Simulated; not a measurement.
# Sn2Ni2, PBE +U: a self-consistent calculation at fixed positions

Program: an electronic-structure code (development build), plane waves with its own PAW datasets. The cell is a crystal's, with a point defect. It was generated, and needn't be a real material.

## Input

Lengths are in Å, energies in eV and positions fractional. Keys for the starting density, mixing and convergence are left out.

```yaml
crystal:
  lattice:
    - [0.05098, 4.402672, 0.018228]
    - [4.374766, 0.05098, 0.016766]
    - [2.193458, 2.205718, -5.097691]
  atoms:
    - { symbol: Sn, position: [0.361489, 0.359944, 0.259699] }
    - { symbol: Sn, position: [0.615104, 0.628657, 0.758538] }
    - { symbol: Ni, position: [0.746121, 0.255924, 0.491989] }
    - { symbol: Ni, position: [0.271868, 0.755822, 0.487988] }
kpoints:
  mp_grid: { grid: [5, 5, 4], shift: [0.5, 0.0, 0.5] }
magnetization:
  spin_polarized: false
scf:
  occupations: { method: fermi_dirac }
  lower_state_search: "off"
hamiltonian:
  pseudopotentials: { kind: paw }
  xc: pbe
  hubbard:
    projectors: all-electron-ortho-atomic
    sites: [{ species: Ni, l: d, u_eff: 6.43 }]
basis:
  ecutwfc: 420
```

## Result

- Free energy: -23721.0108 eV per cell, -5930.2527 eV per atom (its zero depends on the PAW datasets)
- Energy extrapolated to zero smearing: -23720.9733 eV per cell
- Valence electrons: 64
- k-points at the start of the run: 50
- Spin: not polarised

Electrons near each atom are the smooth valence density's integral over a sphere (radii in Å: Sn 1.40, Ni 1.38). The spheres may overlap, only waves up to 11 Å⁻¹ are summed, and the values aren't ionic charges.

| Atom | Electrons |
|---|---|
| Sn 1 | 12.45 |
| Sn 2 | 12.35 |
| Ni 3 | 17.68 |
| Ni 4 | 17.70 |

Eigenvalues of the Hubbard occupation matrices (for one spin):

- Ni 3 3d: 0.91 0.91 0.91 0.92 0.96
- Ni 4 3d: 0.91 0.91 0.92 0.92 0.96

Long-wave Fourier components of the smooth valence density, as the integral over the cell of the density times exp(-iG·r), in electrons:

| h k l | d, Å | Re | Im |
|---|---|---|---|
| 0 0 1 | 5.115 | -32.6 | -2.06 |
| 1 0 0 | 4.055 | -16.5 | -0.89 |
| 0 1 0 | 4.033 | -13.3 | -0.48 |
| 1 0 1 | 4.031 | -12.1 | -0.21 |
| 0 1 1 | 4.011 | -14.4 | 0.33 |
| 1 1 1 | 3.139 | -11.1 | 1.74 |
| 1 -1 0 | 3.067 | -11.0 | 1.17 |
| 1 0 -1 | 2.706 | 12.9 | 1.09 |
| 0 1 -1 | 2.699 | 10.6 | 1.05 |
| 1 1 0 | 2.689 | 24.7 | -2.53 |
| 1 0 2 | 2.685 | 8.83 | -0.51 |
| 0 1 2 | 2.679 | 9.08 | -0.82 |
| 1 1 2 | 2.662 | 26.7 | 0.81 |
| 1 -1 -1 | 2.631 | 26.1 | -2.04 |

This state isn't known to be the ground state. Spin polarisation was switched off, and a magnetic state may lie much lower.
